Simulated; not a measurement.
# Sn8P2, PBE: a self-consistent calculation at fixed positions

Program: an electronic-structure code (development build), plane waves with its own PAW datasets. The cell is a known structure type with other elements put in, then strained and with its atoms displaced. It was generated, and needn't be a real material.

## Input

Lengths are in Å, energies in eV and positions fractional. Keys for the starting density, mixing and convergence are left out.

```yaml
crystal:
  lattice:
    - [4.410022, -0.0493, -0.021939]
    - [2.297742, -8.483586, -0.213901]
    - [0.033543, -0.164948, -7.016668]
  atoms:
    - { symbol: Sn, position: [0.19716, 0.621929, 0.972176] }
    - { symbol: Sn, position: [0.736566, 0.377324, 0.475963] }
    - { symbol: Sn, position: [0.817864, 0.3969, 0.071343] }
    - { symbol: Sn, position: [0.172868, 0.612484, 0.566729] }
    - { symbol: Sn, position: [0.640299, 0.83445, 0.743558] }
    - { symbol: Sn, position: [0.36524, 0.196333, 0.224917] }
    - { symbol: Sn, position: [0.99075, 0.015014, 0.036335] }
    - { symbol: Sn, position: [0.993824, 0.993855, 0.503202] }
    - { symbol: P, position: [0.44249, 0.258708, 0.747877] }
    - { symbol: P, position: [0.655329, 0.755225, 0.249687] }
kpoints:
  mp_grid: { grid: [4, 2, 3], shift: [0.0, 0.5, 0.0] }
magnetization:
  spin_polarized: false
scf:
  occupations: { method: cold, width: 0.0368 }
  lower_state_search: "off"
hamiltonian:
  pseudopotentials: { kind: paw }
  xc: pbe
basis:
  ecutwfc: 420
```

## Result

- Free energy: -49701.0047 eV per cell, -4970.1005 eV per atom (its zero depends on the PAW datasets)
- Energy extrapolated to zero smearing: -49701.0053 eV per cell
- Valence electrons: 122
- k-points at the start of the run: 12
- Spin: not polarised

Electrons near each atom are the smooth valence density's integral over a sphere (radii in Å: Sn 1.40, P 1.39). The spheres may overlap, only waves up to 11 Å⁻¹ are summed, and the values aren't ionic charges.

| Atom | Electrons |
|---|---|
| Sn 1 | 12.19 |
| Sn 2 | 12.25 |
| Sn 3 | 12.27 |
| Sn 4 | 12.22 |
| Sn 5 | 12.19 |
| Sn 6 | 12.24 |
| Sn 7 | 12.11 |
| Sn 8 | 12.13 |
| P 9 | 4.10 |
| P 10 | 4.00 |

Long-wave Fourier components of the smooth valence density, as its integral over the cell times exp(-iG·r), in electrons:

| h k l | d, Å | Re | Im |
|---|---|---|---|
| 0 1 0 | 8.450 | -2.21 | -1.21 |
| 0 0 1 | 7.011 | 0.86 | -2.44 |
| 0 1 1 | 5.525 | -22.5 | -1.27 |
| 0 1 -1 | 5.274 | 21.7 | -0.45 |
| 1 1 0 | 4.289 | 14.1 | 6.56 |
| 1 0 0 | 4.244 | 14.2 | 3.46 |
| 0 2 0 | 4.225 | 6.42 | 1.70 |
| 0 2 1 | 3.697 | -4.10 | -5.36 |
| 1 1 1 | 3.693 | -13.5 | -4.33 |
| 1 0 -1 | 3.636 | 3.44 | -1.98 |
| 1 1 -1 | 3.625 | 4.60 | -0.94 |
| 1 0 1 | 3.625 | 1.23 | -5.84 |
| 0 2 -1 | 3.545 | 3.44 | -5.75 |
| 1 2 0 | 3.509 | -13.3 | -4.32 |

This state isn't known to be the ground state.
